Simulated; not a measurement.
# Br4I8N4Li24, r2SCAN: a self-consistent calculation at fixed positions

Program: an electronic-structure code (development build), plane waves with its own PAW datasets. The cell is a slab in vacuum. It was generated, and needn't be a real material.

## Input

Lengths are in Å, energies in eV and positions fractional. Keys for the starting density, mixing and convergence are left out.

```yaml
crystal:
  lattice:
    - [11.096254, 0.0, 0.0]
    - [-2.072362, 6.262579, 0.0]
    - [0.0, 0.0, 27.82586151]
  atoms:
    - { symbol: Br, position: [0.072512, 0.966395, 0.30861041] }
    - { symbol: Br, position: [0.522455, 0.684849, 0.41481271] }
    - { symbol: Br, position: [0.970965, 0.392354, 0.51416017] }
    - { symbol: Br, position: [0.435518, 0.12854, 0.61687349] }
    - { symbol: I, position: [0.150978, 0.499336, 0.38626325] }
    - { symbol: I, position: [0.611129, 0.21756, 0.48848816] }
    - { symbol: I, position: [0.078205, 0.952835, 0.59171027] }
    - { symbol: I, position: [0.525518, 0.676836, 0.69452878] }
    - { symbol: I, position: [0.435886, 0.138051, 0.33579738] }
    - { symbol: I, position: [0.888776, 0.859281, 0.43732923] }
    - { symbol: I, position: [0.344756, 0.57946, 0.5410691] }
    - { symbol: I, position: [0.807156, 0.31166, 0.64318231] }
    - { symbol: "N", position: [0.798705, 0.329857, 0.35980522] }
    - { symbol: "N", position: [0.255285, 0.038237, 0.46393321] }
    - { symbol: "N", position: [0.711484, 0.763891, 0.56471002] }
    - { symbol: "N", position: [0.170991, 0.496907, 0.66519982] }
    - { symbol: Li, position: [0.899483, 0.193809, 0.34386713] }
    - { symbol: Li, position: [0.354045, 0.923487, 0.44464557] }
    - { symbol: Li, position: [0.808038, 0.634166, 0.5471632] }
    - { symbol: Li, position: [0.268334, 0.360936, 0.64863063] }
    - { symbol: Li, position: [0.727225, 0.290347, 0.30547123] }
    - { symbol: Li, position: [0.19015, 0.005901, 0.40744663] }
    - { symbol: Li, position: [0.636842, 0.750891, 0.50864417] }
    - { symbol: Li, position: [0.097977, 0.463013, 0.6120367] }
    - { symbol: Li, position: [0.695301, 0.457248, 0.38102774] }
    - { symbol: Li, position: [0.158234, 0.180688, 0.47857731] }
    - { symbol: Li, position: [0.608342, 0.899222, 0.58079651] }
    - { symbol: Li, position: [0.061945, 0.626904, 0.68460569] }
    - { symbol: Li, position: [0.413278, 0.62828, 0.31337871] }
    - { symbol: Li, position: [0.863673, 0.358789, 0.41764695] }
    - { symbol: Li, position: [0.321633, 0.066876, 0.51778369] }
    - { symbol: Li, position: [0.781634, 0.807124, 0.62353998] }
    - { symbol: Li, position: [0.893968, 0.55169, 0.34267016] }
    - { symbol: Li, position: [0.348857, 0.273512, 0.44361738] }
    - { symbol: Li, position: [0.80667, 0.002572, 0.54793373] }
    - { symbol: Li, position: [0.261667, 0.743312, 0.64907175] }
    - { symbol: Li, position: [0.697245, 0.089173, 0.38249134] }
    - { symbol: Li, position: [0.146045, 0.802575, 0.48036134] }
    - { symbol: Li, position: [0.615903, 0.535012, 0.58349539] }
    - { symbol: Li, position: [0.065133, 0.249486, 0.68516259] }
kpoints:
  mp_grid: { grid: [2, 3, 1], shift: [0.5, 0.5, 0.0] }
magnetization:
  spin_polarized: false
scf:
  occupations: { method: fermi_dirac }
  lower_state_search: "off"
hamiltonian:
  pseudopotentials: { kind: paw }
  xc: r2scan
efield:
  axis: 3
  dipole_correction: true
basis:
  ecutwfc: 500
```

## Result

- Free energy: -77888.7236 eV per cell, -1947.2181 eV per atom (its zero depends on the PAW datasets)
- Energy extrapolated to zero smearing: -77888.6532 eV per cell
- Valence electrons: 256
- k-points at the start of the run: 3
- Spin: not polarised

Electrons near each atom are the smooth valence density's integral over a sphere (radii in Å: Br 1.40, I 1.40, N 1.02, Li 1.40). The spheres may overlap, only waves up to 11 Å⁻¹ are summed, and the values aren't ionic charges.

| Atom | Electrons |
|---|---|
| Br 1 | 6.06 |
| Br 2 | 6.11 |
| Br 3 | 6.12 |
| Br 4 | 6.10 |
| I 5 | 15.12 |
| I 6 | 15.12 |
| I 7 | 15.12 |
| I 8 | 15.07 |
| I 9 | 15.09 |
| I 10 | 15.12 |
| I 11 | 15.12 |
| I 12 | 15.10 |
| N 13 | 5.19 |
| N 14 | 5.25 |
| N 15 | 5.20 |
| N 16 | 5.03 |
| Li 17 | 3.47 |
| Li 18 | 3.84 |
| Li 19 | 3.68 |
| Li 20 | 3.52 |
| Li 21 | 3.46 |
| Li 22 | 3.45 |
| Li 23 | 3.32 |
| Li 24 | 3.59 |
| Li 25 | 3.38 |
| Li 26 | 3.53 |
| Li 27 | 3.43 |
| Li 28 | 3.19 |
| Li 29 | 2.14 |
| Li 30 | 3.32 |
| Li 31 | 3.62 |
| Li 32 | 3.14 |
| Li 33 | 3.88 |
| Li 34 | 3.61 |
| Li 35 | 3.64 |
| Li 36 | 3.50 |
| Li 37 | 3.32 |
| Li 38 | 3.44 |
| Li 39 | 3.69 |
| Li 40 | 3.17 |

Long-wave Fourier components of the smooth valence density, as its integral over the cell times exp(-iG·r), in electrons:

| h k l | d, Å | Re | Im |
|---|---|---|---|
| 0 0 1 | 27.826 | -190 | 5.06 |
| 0 0 2 | 13.913 | 52.3 | -2.70 |
| 1 0 0 | 10.534 | -3.79 | -3.05 |
| 1 0 1 | 9.852 | -5.65 | -3.08 |
| 1 0 -1 | 9.852 | 4.17 | 6.14 |
| 0 0 3 | 9.275 | 40.8 | -3.87 |
| 1 0 2 | 8.399 | 9.09 | 2.58 |
| 1 0 -2 | 8.399 | 1.12 | -0.20 |
| 1 0 3 | 6.962 | 6.22 | 0.27 |
| 1 0 -3 | 6.962 | 2.29 | -4.25 |
| 0 0 4 | 6.957 | -40.9 | 5.56 |
| 1 -1 0 | 6.327 | -6.95 | 1.13 |
| 0 1 0 | 6.263 | -4.88 | -5.97 |
| 1 -1 1 | 6.169 | -22.1 | 10.9 |

This state isn't known to be the ground state.
